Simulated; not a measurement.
# Nb4Co4Pt8, r2SCAN: a self-consistent calculation at fixed positions

Program: an electronic-structure code (development build), plane waves with its own PAW datasets. The cell is a known structure type with other elements put in, then strained and with its atoms displaced. It was generated, and needn't be a real material.

## Input

Lengths are in Å, energies in eV and positions fractional. Keys for the starting density, mixing and convergence are left out.

```yaml
crystal:
  lattice:
    - [6.973239, 0.082762, 0.050122]
    - [3.41045, -6.332093, 0.035206]
    - [-0.039874, 0.008769, -5.447693]
  atoms:
    - { symbol: Nb, position: [0.797079, 0.993677, 0.009637] }
    - { symbol: Nb, position: [0.712547, 0.992009, 0.500208] }
    - { symbol: Nb, position: [0.203996, 0.004452, 0.997112] }
    - { symbol: Nb, position: [0.296756, 0.997503, 0.500844] }
    - { symbol: Co, position: [0.432888, 0.116118, 0.841203] }
    - { symbol: Co, position: [0.040815, 0.884832, 0.347462] }
    - { symbol: Co, position: [0.561723, 0.889353, 0.160019] }
    - { symbol: Co, position: [0.964574, 0.104879, 0.640261] }
    - { symbol: Pt, position: [0.598301, 0.32636, 0.736241] }
    - { symbol: Pt, position: [0.91718, 0.673548, 0.237725] }
    - { symbol: Pt, position: [0.404998, 0.676861, 0.249183] }
    - { symbol: Pt, position: [0.09892, 0.329916, 0.755101] }
    - { symbol: Pt, position: [0.126521, 0.757667, 0.749574] }
    - { symbol: Pt, position: [0.380082, 0.217996, 0.242513] }
    - { symbol: Pt, position: [0.88467, 0.235076, 0.242004] }
    - { symbol: Pt, position: [0.610447, 0.764357, 0.739464] }
kpoints:
  mp_grid: { grid: [3, 3, 4], shift: [0.0, 0.0, 0.5] }
magnetization:
  spin_polarized: false
scf:
  occupations: { method: fermi_dirac }
  lower_state_search: "off"
hamiltonian:
  pseudopotentials: { kind: paw }
  xc: r2scan
basis:
  ecutwfc: 500
```

## Result

- Free energy: -139062.2965 eV per cell, -8691.3935 eV per atom (its zero depends on the PAW datasets)
- Energy extrapolated to zero smearing: -139062.0805 eV per cell
- Valence electrons: 264
- k-points at the start of the run: 18
- Spin: not polarised

Electrons near each atom are the smooth valence density's integral over a sphere (radii in Å: Nb 1.40, Co 1.39, Pt 1.40). The spheres may overlap, only waves up to 11 Å⁻¹ are summed, and the values aren't ionic charges.

| Atom | Electrons |
|---|---|
| Nb 1 | 12.27 |
| Nb 2 | 12.33 |
| Nb 3 | 12.31 |
| Nb 4 | 12.46 |
| Co 5 | 18.57 |
| Co 6 | 18.78 |
| Co 7 | 18.63 |
| Co 8 | 18.52 |
| Pt 9 | 17.12 |
| Pt 10 | 17.42 |
| Pt 11 | 17.21 |
| Pt 12 | 17.33 |
| Pt 13 | 17.32 |
| Pt 14 | 17.55 |
| Pt 15 | 17.36 |
| Pt 16 | 17.35 |

Long-wave Fourier components of the smooth valence density, as its integral over the cell times exp(-iG·r), in electrons:

| h k l | d, Å | Re | Im |
|---|---|---|---|
| 0 1 0 | 6.372 | 69.8 | 1.85 |
| 1 0 0 | 6.178 | 2.04 | -3.45 |
| 1 1 0 | 6.056 | -2.59 | -0.79 |
| 0 0 1 | 5.447 | -1.22 | -1.14 |
| 0 1 -1 | 4.148 | -26.7 | 2.12 |
| 0 1 1 | 4.133 | 23.1 | -4.54 |
| 1 0 -1 | 4.109 | -23.1 | 0.80 |
| 1 1 -1 | 4.079 | -25.3 | -0.10 |
| 1 0 1 | 4.063 | -13.6 | -3.49 |
| 1 1 1 | 4.021 | -19.6 | 1.12 |
| 1 -1 0 | 3.667 | 1.95 | -0.54 |
| 1 2 0 | 3.590 | -6.48 | 2.34 |
| 2 1 0 | 3.486 | 26.7 | 5.93 |
| 0 2 0 | 3.186 | -33.3 | -1.56 |

This state isn't known to be the ground state.
